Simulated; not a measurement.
# NTa, r2SCAN: a self-consistent calculation at fixed positions

Program: an electronic-structure code (development build), plane waves with its own PAW datasets. The cell is a crystal's, with a point defect. It was generated, and needn't be a real material.

## Input

Lengths are in Å, energies in eV and positions fractional. Keys for the starting density, mixing and convergence are left out.

```yaml
crystal:
  lattice:
    - [0.000526, 2.194156, 2.294907]
    - [2.224113, 0.01136, 2.284073]
    - [2.227204, 2.186413, 0.00827]
  atoms:
    - { symbol: "N", position: [0.115085, 0.937522, 0.952969] }
    - { symbol: Ta, position: [0.634649, 0.509365, 0.432785] }
kpoints:
  mp_grid: { grid: [7, 7, 7], shift: [0.5, 0.0, 0.5] }
magnetization:
  spin_polarized: false
scf:
  occupations: { method: cold, width: 0.2129 }
  lower_state_search: "off"
hamiltonian:
  pseudopotentials: { kind: paw }
  xc: r2scan
basis:
  ecutwfc: 500
```

## Result

- Free energy: -10330.8312 eV per cell, -5165.4156 eV per atom (its zero depends on the PAW datasets)
- Energy extrapolated to zero smearing: -10330.8298 eV per cell
- Valence electrons: 18
- k-points at the start of the run: 172
- Spin: not polarised

Electrons near each atom are the smooth valence density's integral over a sphere (radii in Å: N 1.02, Ta 1.40). The spheres may overlap, only waves up to 11 Å⁻¹ are summed, and the values aren't ionic charges.

| Atom | Electrons |
|---|---|
| N 1 | 5.13 |
| Ta 2 | 11.56 |

Long-wave Fourier components of the smooth valence density, as its integral over the cell times exp(-iG·r), in electrons:

| h k l | d, Å | Re | Im |
|---|---|---|---|
| 1 1 1 | 2.583 | -1.79 | 2.45 |
| 1 0 0 | 2.583 | -1.34 | 2.08 |
| 0 0 1 | 2.571 | -2.06 | -1.35 |
| 0 1 0 | 2.566 | -2.61 | 1.49 |
| 1 1 0 | 2.285 | 5.19 | -4.37 |
| 0 1 1 | 2.225 | 5.90 | 3.08 |
| 1 0 1 | 2.184 | 5.92 | -2.68 |
| 1 0 -1 | 1.595 | 1.25 | -2.91 |
| 1 2 1 | 1.593 | 2.83 | -0.51 |
| 2 1 1 | 1.586 | 1.38 | -2.68 |
| 0 1 -1 | 1.572 | 2.84 | -0.70 |
| 1 1 2 | 1.560 | 2.93 | 0.22 |
| 1 -1 0 | 1.558 | 1.76 | -2.33 |
| 2 1 0 | 1.372 | 0.52 | 0.40 |

This state isn't known to be the ground state.
